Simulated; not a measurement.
# In2Ta4N2, r2SCAN: a self-consistent calculation at fixed positions

Program: an electronic-structure code (development build), plane waves with its own PAW datasets. The cell is a known structure type with other elements put in, then strained and with its atoms displaced. It was generated, and needn't be a real material.

## Input

Lengths are in Å, energies in eV and positions fractional. Keys for the starting density, mixing and convergence are left out.

```yaml
crystal:
  lattice:
    - [3.267551, -0.093395, 0.125669]
    - [1.900898, -9.229948, 0.128118]
    - [-0.176798, 0.032112, -4.560893]
  atoms:
    - { symbol: In, position: [0.086433, 0.923282, 0.753032] }
    - { symbol: In, position: [0.96115, 0.061699, 0.243609] }
    - { symbol: Ta, position: [0.262139, 0.582717, 0.749196] }
    - { symbol: Ta, position: [0.820349, 0.454643, 0.276947] }
    - { symbol: "N", position: [0.769475, 0.415776, 0.768898] }
    - { symbol: "N", position: [0.199725, 0.598938, 0.27088] }
    - { symbol: Ta, position: [0.382474, 0.255089, 0.792402] }
    - { symbol: Ta, position: [0.68999, 0.744573, 0.254139] }
kpoints:
  mp_grid: { grid: [6, 2, 4], shift: [0.5, 0.0, 0.5] }
magnetization:
  spin_polarized: false
scf:
  occupations: { method: gaussian, width: 0.0204 }
  lower_state_search: "off"
hamiltonian:
  pseudopotentials: { kind: paw }
  xc: r2scan
basis:
  ecutwfc: 500
```

## Result

- Free energy: -51771.4580 eV per cell, -6471.4323 eV per atom (its zero depends on the PAW datasets)
- Energy extrapolated to zero smearing: -51771.4575 eV per cell
- Valence electrons: 88
- k-points at the start of the run: 24
- Spin: not polarised

Electrons near each atom are the smooth valence density's integral over a sphere (radii in Å: In 1.40, Ta 1.40, N 1.02). The spheres may overlap, only waves up to 11 Å⁻¹ are summed, and the values aren't ionic charges.

| Atom | Electrons |
|---|---|
| In 1 | 11.63 |
| In 2 | 11.60 |
| Ta 3 | 11.41 |
| Ta 4 | 11.46 |
| N 5 | 5.05 |
| N 6 | 5.27 |
| Ta 7 | 11.02 |
| Ta 8 | 11.46 |

Long-wave Fourier components of the smooth valence density, as its integral over the cell times exp(-iG·r), in electrons:

| h k l | d, Å | Re | Im |
|---|---|---|---|
| 0 1 0 | 9.171 | -8.68 | 3.98 |
| 0 2 0 | 4.586 | 10.1 | -2.23 |
| 0 0 1 | 4.551 | 1.12 | -0.22 |
| 0 1 -1 | 4.094 | -4.70 | -2.91 |
| 0 1 1 | 4.059 | 8.55 | -2.59 |
| 0 2 -1 | 3.248 | 7.39 | 2.84 |
| 1 1 0 | 3.238 | 10.2 | -0.12 |
| 0 2 1 | 3.213 | -12.1 | -2.29 |
| 1 0 0 | 3.175 | 10.8 | -0.79 |
| 0 3 0 | 3.057 | 2.10 | 2.10 |
| 1 2 0 | 2.944 | 9.31 | 1.00 |
| 1 -1 0 | 2.809 | 8.54 | -3.93 |
| 1 1 -1 | 2.741 | 11.6 | -4.98 |
| 1 0 -1 | 2.698 | -20.4 | 4.99 |

This state isn't known to be the ground state.
